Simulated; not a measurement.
# S2Mo, PBE with spin-orbit coupling: a self-consistent calculation at fixed positions

Program: an electronic-structure code (development build), plane waves with its own PAW datasets. The cell is a known structure type with other elements put in, then strained and with its atoms displaced. It was generated, and needn't be a real material.

## Input

Lengths are in Å, energies in eV and positions fractional. Keys for the starting density, mixing and convergence are left out.

```yaml
crystal:
  lattice:
    - [3.125863, -0.006416, -0.014311]
    - [-1.592885, 0.901285, 6.180802]
    - [1.568488, -2.748259, 0.000316]
  atoms:
    - { symbol: S, position: [0.771793, 0.241775, 0.733344] }
    - { symbol: Mo, position: [0.331586, 0.989608, 0.311189], spin: 2, spin_axis: [0.49568, -0.86851, 0.0001] }
    - { symbol: S, position: [0.574465, 0.744045, 0.588915] }
kpoints:
  mp_grid: { grid: [7, 3, 7], shift: [0.5, 0.5, 0.0] }
magnetization:
  noncollinear: true
  spin_orbit: true
scf:
  occupations: { method: gaussian, width: 0.0686 }
hamiltonian:
  pseudopotentials: { kind: paw_fr }
  xc: pbe
basis:
  ecutwfc: 420
```

## Result

- Free energy: -6763.8571 eV per cell, -2254.6190 eV per atom (its zero depends on the PAW datasets)
- Energy extrapolated to zero smearing: -6763.8571 eV per cell
- Valence electrons: 26
- k-points at the start of the run: 147
- Spin: spinor wavefunctions, with every site's spin moment under 0.01 μB

Electrons near each atom are the smooth valence density's integral over a sphere (radii in Å: S 1.32, Mo 1.40). The spheres may overlap, only waves up to 11 Å⁻¹ are summed, and the values aren't ionic charges.

| Atom | Electrons |
|---|---|
| S 1 | 5.50 |
| Mo 2 | 13.05 |
| S 3 | 5.56 |

Long-wave Fourier components of the smooth valence density, as its integral over the cell times exp(-iG·r), in electrons:

| h k l | d, Å | Re | Im |
|---|---|---|---|
| 0 1 0 | 6.176 | 11.9 | 0.78 |
| 0 2 0 | 3.088 | 2.46 | 0.55 |
| 0 0 1 | 2.717 | -4.68 | -3.08 |
| 1 -1 1 | 2.694 | -5.97 | 2.44 |
| 1 0 0 | 2.679 | -4.93 | -2.86 |
| 0 1 -1 | 2.628 | -3.76 | 4.38 |
| 1 -1 0 | 2.610 | -4.57 | -3.37 |
| 1 0 1 | 2.607 | -5.04 | 3.47 |
| 0 1 1 | 2.367 | -1.03 | -6.48 |
| 1 -2 1 | 2.352 | -2.12 | 5.96 |
| 1 1 0 | 2.329 | -1.55 | -6.46 |
| 0 2 -1 | 2.200 | -1.52 | 6.33 |
| 1 -2 0 | 2.199 | -2.28 | -5.83 |
| 1 1 1 | 2.188 | -2.43 | 5.54 |

This state isn't known to be the ground state.
